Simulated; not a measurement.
# Hf, B3LYP: a self-consistent calculation at fixed positions

Program: an electronic-structure code (development build), plane waves with its own PAW datasets. The system is an isolated atom, molecule or cluster in a periodic box.

## Input

Lengths are in Å, energies in eV and positions fractional. Keys for the starting density, mixing and convergence are left out.

```yaml
crystal:
  lattice:
    - [9.383393, 0.0, 0.0]
    - [0.0, 9.383393, 0.0]
    - [0.0, 0.0, 9.383393]
  atoms:
    - { symbol: Hf, position: [0.5, 0.5, 0.5], spin: 2.0 }
kpoints:
  mp_grid: { grid: [1, 1, 1], shift: [0, 0, 0] }
magnetization:
  spin_polarized: true
scf:
  occupations: { method: fermi_dirac, width: 0.0382 }
hamiltonian:
  pseudopotentials: { kind: paw }
  xc: b3lyp
basis:
  ecutwfc: 420
```

## Result

- Free energy: -15728.3551 eV per cell, -15728.3551 eV per atom (its zero depends on the PAW datasets)
- Energy extrapolated to zero smearing: -15728.3551 eV per cell
- Valence electrons: 26
- k-points at the start of the run: 1
- Spin: collinear
- Total spin moment of the cell: about 2.0 μB

Electrons near each atom are the smooth valence density's integral over a sphere (radii in Å: Hf 1.40). The spheres may overlap, only waves up to 11 Å⁻¹ are summed, and the values aren't ionic charges. The spin moments are the program's own, from other spheres that don't overlap.

| Atom | Electrons | Spin moment, μB |
|---|---|---|
| Hf 1 | 23.69 | 2.00 |

Long-wave Fourier components of the smooth valence density, as its integral over the cell times exp(-iG·r), in electrons:

| h k l | d, Å | Re | Im |
|---|---|---|---|
| 0 0 1 | 9.383 | -24.6 | 0.00 |
| 0 1 0 | 9.383 | -24.6 | 0.00 |
| 1 0 0 | 9.383 | -24.6 | 0.00 |
| 0 1 1 | 6.635 | 23.4 | 0.00 |
| 0 1 -1 | 6.635 | 23.4 | 0.00 |
| 1 0 1 | 6.635 | 23.4 | 0.00 |
| 1 0 -1 | 6.635 | 23.4 | 0.00 |
| 1 1 0 | 6.635 | 23.4 | 0.00 |
| 1 -1 0 | 6.635 | 23.4 | 0.00 |
| 1 1 1 | 5.418 | -22.3 | 0.00 |
| 1 1 -1 | 5.418 | -22.3 | 0.00 |
| 1 -1 1 | 5.418 | -22.3 | 0.00 |
| 1 -1 -1 | 5.418 | -22.3 | 0.00 |
| 0 0 2 | 4.692 | 21.5 | 0.00 |

This state isn't known to be the ground state.
